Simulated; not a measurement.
# Yb3Pd3Tl3, a composed functional: a self-consistent calculation at fixed positions

Program: an electronic-structure code (development build), plane waves with its own PAW datasets. The cell is strained, with displaced atoms. It was generated, and needn't be a real material.

## Input

Lengths are in Å, energies in eV and positions fractional. Keys for the starting density, mixing and convergence are left out.

```yaml
crystal:
  lattice:
    - [3.972382, 6.572078, -0.078562]
    - [-3.822005, 6.485257, -0.06889]
    - [-0.004886, -0.043001, 3.910955]
  atoms:
    - { symbol: Yb, position: [0.58448, 0.416948, 0.511527] }
    - { symbol: Yb, position: [0.416612, 0.001173, 0.501529] }
    - { symbol: Yb, position: [0.002477, 0.589197, 0.50273] }
    - { symbol: Pd, position: [0.00733, 0.988009, 0.53641] }
    - { symbol: Pd, position: [0.344455, 0.318351, 0.027274] }
    - { symbol: Pd, position: [0.656535, 0.674047, 0.024432] }
    - { symbol: Tl, position: [0.23629, 0.740713, 0.972111] }
    - { symbol: Tl, position: [0.778646, 0.983226, 0.993998] }
    - { symbol: Tl, position: [0.972531, 0.246148, 0.997221] }
kpoints:
  mp_grid: { grid: [3, 3, 5], shift: [0.0, 0.0, 0.5] }
magnetization:
  spin_polarized: false
scf:
  occupations: { method: fermi_dirac }
  lower_state_search: "off"
hamiltonian:
  pseudopotentials: { kind: paw }
  xc: { exchange: b88, correlation: pbe }
basis:
  ecutwfc: 420
```

## Result

- Free energy: -96923.6661 eV per cell, -10769.2962 eV per atom (its zero depends on the PAW datasets)
- Energy extrapolated to zero smearing: -96923.4723 eV per cell
- Valence electrons: 165
- k-points at the start of the run: 23
- Spin: not polarised

Electrons near each atom are the smooth valence density's integral over a sphere (radii in Å: Yb 1.40, Pd 1.40, Tl 1.40). The spheres may overlap, only waves up to 11 Å⁻¹ are summed, and the values aren't ionic charges.

| Atom | Electrons |
|---|---|
| Yb 1 | 22.05 |
| Yb 2 | 22.03 |
| Yb 3 | 22.04 |
| Pd 4 | 17.64 |
| Pd 5 | 17.30 |
| Pd 6 | 17.31 |
| Tl 7 | 11.51 |
| Tl 8 | 11.52 |
| Tl 9 | 11.47 |

Long-wave Fourier components of the smooth valence density, as its integral over the cell times exp(-iG·r), in electrons:

| h k l | d, Å | Re | Im |
|---|---|---|---|
| 1 0 0 | 6.759 | -3.73 | 0.89 |
| 0 1 0 | 6.625 | -2.83 | 2.62 |
| 1 1 0 | 6.526 | -1.44 | 2.84 |
| 0 0 1 | 3.910 | -16.1 | 2.52 |
| 1 -1 0 | 3.896 | 10.7 | -21.1 |
| 2 1 0 | 3.836 | 15.8 | 21.9 |
| 1 2 0 | 3.763 | 5.83 | -17.1 |
| 1 0 -1 | 3.404 | -4.46 | -2.38 |
| 1 1 -1 | 3.388 | -2.59 | -7.45 |
| 0 1 -1 | 3.382 | -2.22 | -4.71 |
| 2 0 0 | 3.379 | 30.2 | 2.26 |
| 1 0 1 | 3.365 | -3.54 | 6.75 |
| 0 1 1 | 3.354 | -4.70 | 2.76 |
| 1 1 1 | 3.322 | -3.28 | 6.99 |

This state isn't known to be the ground state.
